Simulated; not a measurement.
# BaNd2CoO5, a composed functional: a self-consistent calculation at fixed positions

Program: an electronic-structure code (development build), plane waves with its own PAW datasets. The cell matches entry 2002439 of the Crystallography Open Database, at 1.028 times its volume per atom.

## Input

Lengths are in Å, energies in eV and positions fractional. Keys for the starting density, mixing and convergence are left out.

```yaml
crystal:
  lattice:
    - [0.0, 6.010727, 0.0]
    - [3.84299, 0.0, 0.0]
    - [1.921495, 3.005364, -5.954213]
  atoms:
    - { symbol: Ba, position: [0.0, 0.0, 0.0] }
    - { symbol: Nd, position: [0.7031, 0.2031, 0.5938] }
    - { symbol: Nd, position: [0.2969, 0.7969, 0.4062] }
    - { symbol: Co, position: [0.5, 0.5, 0.0] }
    - { symbol: O, position: [0.5, 0.0, 0.0] }
    - { symbol: O, position: [0.11, 0.354, 0.292] }
    - { symbol: O, position: [0.598, 0.354, 0.292] }
    - { symbol: O, position: [0.89, 0.646, 0.708] }
    - { symbol: O, position: [0.402, 0.646, 0.708] }
kpoints:
  mp_grid: { grid: [4, 5, 3], shift: [0.5, 0.0, 0.5] }
magnetization:
  spin_polarized: false
scf:
  occupations: { method: fermi_dirac }
  lower_state_search: "off"
hamiltonian:
  pseudopotentials: { kind: paw }
  xc: { exchange: { b88: 0.44, rpbe: 0.56 }, correlation: lyp }
basis:
  ecutwfc: 420
```

## Result

- Free energy: -28633.1546 eV per cell, -3181.4616 eV per atom (its zero depends on the PAW datasets)
- Energy extrapolated to zero smearing: -28632.6168 eV per cell
- Valence electrons: 85
- k-points at the start of the run: 30
- Spin: not polarised

Electrons near each atom are the smooth valence density's integral over a sphere (radii in Å: Ba 1.40, Nd 1.40, Co 1.39, O 0.95). The spheres may overlap, only waves up to 11 Å⁻¹ are summed, and the values aren't ionic charges.

| Atom | Electrons |
|---|---|
| Ba 1 | 7.34 |
| Nd 2 | 11.58 |
| Nd 3 | 11.58 |
| Co 4 | 16.81 |
| O 5 | 5.74 |
| O 6 | 5.63 |
| O 7 | 5.63 |
| O 8 | 5.63 |
| O 9 | 5.63 |

Long-wave Fourier components of the smooth valence density, as its integral over the cell times exp(-iG·r), in electrons:

| h k l | d, Å | Re | Im |
|---|---|---|---|
| 0 0 1 | 5.954 | 4.03 | 0.00 |
| 1 0 0 | 5.366 | -20.7 | 0.00 |
| 1 0 1 | 5.366 | -20.7 | 0.00 |
| 0 1 0 | 3.657 | -11.6 | 0.00 |
| 0 1 1 | 3.657 | -11.6 | 0.00 |
| 1 0 2 | 3.312 | -1.76 | 0.00 |
| 1 0 -1 | 3.312 | -1.76 | 0.00 |
| 1 1 1 | 3.238 | -1.63 | 0.00 |
| 1 -1 0 | 3.238 | -1.63 | 0.00 |
| 2 0 1 | 3.005 | 15.5 | 0.00 |
| 0 0 2 | 2.977 | 9.76 | 0.00 |
| 1 1 2 | 2.844 | 21.0 | 0.00 |
| 1 -1 1 | 2.844 | 21.0 | 0.00 |
| 1 -1 -1 | 2.844 | 21.0 | 0.00 |

This state isn't known to be the ground state.
